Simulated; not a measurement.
# Al6Zr2, PBE: a self-consistent calculation at fixed positions

Program: an electronic-structure code (development build), plane waves with its own PAW datasets. The cell matches entry 2100752 of the Crystallography Open Database, at 1.014 times its volume per atom.

## Input

Lengths are in Å, energies in eV and positions fractional. Keys for the starting density, mixing and convergence are left out.

```yaml
crystal:
  lattice:
    - [0.0, 4.025258, 0.0]
    - [4.025258, 0.0, 0.0]
    - [2.012629, 2.012629, -8.682461]
  atoms:
    - { symbol: Al, position: [0.5, 0.0, 0.0] }
    - { symbol: Al, position: [0.0, 0.5, 0.0] }
    - { symbol: Al, position: [0.75, 0.25, 0.5] }
    - { symbol: Al, position: [0.25, 0.75, 0.5] }
    - { symbol: Al, position: [0.3751, 0.3751, 0.2498] }
    - { symbol: Al, position: [0.6249, 0.6249, 0.7502] }
    - { symbol: Zr, position: [0.1191, 0.1191, 0.7618] }
    - { symbol: Zr, position: [0.8809, 0.8809, 0.2382] }
kpoints:
  mp_grid: { grid: [5, 5, 2], shift: [0.5, 0.5, 0.0] }
magnetization:
  spin_polarized: false
scf:
  occupations: { method: fermi_dirac }
  lower_state_search: "off"
hamiltonian:
  pseudopotentials: { kind: paw }
  xc: pbe
basis:
  ecutwfc: 420
```

## Result

- Free energy: -11596.6343 eV per cell, -1449.5793 eV per atom (its zero depends on the PAW datasets)
- Energy extrapolated to zero smearing: -11596.5961 eV per cell
- Valence electrons: 42
- k-points at the start of the run: 18
- Spin: not polarised

Electrons near each atom are the smooth valence density's integral over a sphere (radii in Å: Al 1.40, Zr 1.40). The spheres may overlap, only waves up to 11 Å⁻¹ are summed, and the values aren't ionic charges.

| Atom | Electrons |
|---|---|
| Al 1 | 2.23 |
| Al 2 | 2.23 |
| Al 3 | 2.11 |
| Al 4 | 2.11 |
| Al 5 | 2.19 |
| Al 6 | 2.19 |
| Zr 7 | 10.19 |
| Zr 8 | 10.19 |

Long-wave Fourier components of the smooth valence density, as its integral over the cell times exp(-iG·r), in electrons:

| h k l | d, Å | Re | Im |
|---|---|---|---|
| 0 0 1 | 8.682 | 1.61 | 0.00 |
| 0 0 2 | 4.341 | -13.7 | 0.00 |
| 0 1 0 | 3.921 | 9.73 | 0.00 |
| 0 1 1 | 3.921 | 9.72 | 0.00 |
| 1 0 0 | 3.921 | 9.73 | 0.00 |
| 1 0 1 | 3.921 | 9.72 | 0.00 |
| 0 1 2 | 3.305 | -7.18 | 0.00 |
| 0 1 -1 | 3.305 | -7.18 | 0.00 |
| 1 0 2 | 3.305 | -7.18 | 0.00 |
| 1 0 -1 | 3.305 | -7.18 | 0.00 |
| 0 0 3 | 2.894 | -2.54 | 0.00 |
| 1 1 1 | 2.846 | 10.2 | 0.00 |
| 1 -1 0 | 2.846 | 10.2 | 0.00 |
| 1 1 0 | 2.705 | 0.72 | 0.00 |

This state isn't known to be the ground state.
